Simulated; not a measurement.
# Cu2Al2S4, r2SCAN: a self-consistent calculation at fixed positions

Program: an electronic-structure code (development build), plane waves with its own PAW datasets. The cell matches entry 9009930 of the Crystallography Open Database, at 0.966 times its volume per atom.

## Input

Lengths are in Å, energies in eV and positions fractional. Keys for the starting density, mixing and convergence are left out.

```yaml
crystal:
  lattice:
    - [-2.63643844, 2.63643844, 5.16254745]
    - [2.63643844, -2.63643844, 5.16254745]
    - [2.63643844, 2.63643844, -5.16254745]
  atoms:
    - { symbol: Cu, position: [0.0, 0.0, 0.0] }
    - { symbol: Cu, position: [0.75, 0.25, 0.5] }
    - { symbol: Al, position: [0.5, 0.5, 0.0] }
    - { symbol: Al, position: [0.25, 0.75, 0.5] }
    - { symbol: S, position: [0.375, 0.393, 0.518] }
    - { symbol: S, position: [0.607, 0.125, 0.982] }
    - { symbol: S, position: [0.875, 0.857, 0.482] }
    - { symbol: S, position: [0.143, 0.625, 0.018] }
kpoints:
  mp_grid: { grid: [4, 4, 5], shift: [0.0, 0.0, 0.0] }
magnetization:
  spin_polarized: false
scf:
  occupations: { method: fermi_dirac, width: 0.0191 }
  lower_state_search: "off"
hamiltonian:
  pseudopotentials: { kind: paw }
  xc: r2scan
basis:
  ecutwfc: 500
```

## Result

- Free energy: -17974.2015 eV per cell, -2246.7752 eV per atom (its zero depends on the PAW datasets)
- Energy extrapolated to zero smearing: -17974.2015 eV per cell
- Valence electrons: 68
- k-points at the start of the run: 27
- Spin: not polarised

Electrons near each atom are the smooth valence density's integral over a sphere (radii in Å: Cu 1.40, Al 1.40, S 1.32). The spheres may overlap, only waves up to 11 Å⁻¹ are summed, and the values aren't ionic charges.

| Atom | Electrons |
|---|---|
| Cu 1 | 18.73 |
| Cu 2 | 18.73 |
| Al 3 | 2.73 |
| Al 4 | 2.73 |
| S 5 | 5.63 |
| S 6 | 5.63 |
| S 7 | 5.63 |
| S 8 | 5.63 |

Long-wave Fourier components of the smooth valence density, as its integral over the cell times exp(-iG·r), in electrons:

| h k l | d, Å | Re | Im |
|---|---|---|---|
| 0 1 0 | 4.696 | 14.7 | -14.7 |
| 0 1 -1 | 4.696 | 14.7 | 14.7 |
| 1 0 0 | 4.696 | 14.7 | 14.7 |
| 1 0 -1 | 4.696 | 14.7 | -14.7 |
| 0 2 -1 | 3.023 | 30.2 | -10.8 |
| 1 1 0 | 3.023 | 30.2 | 10.8 |
| 1 1 -2 | 3.023 | 30.2 | 10.8 |
| 2 0 -1 | 3.023 | 30.2 | -10.8 |
| 1 2 -2 | 2.882 | 14.4 | -14.4 |
| 1 2 -1 | 2.882 | 14.4 | 14.4 |
| 2 1 -2 | 2.882 | 14.4 | 14.4 |
| 2 1 -1 | 2.882 | 14.4 | -14.4 |
| 1 -1 1 | 2.636 | 19.8 | 0.00 |
| 1 -1 -1 | 2.636 | 19.8 | 0.00 |

This state isn't known to be the ground state.
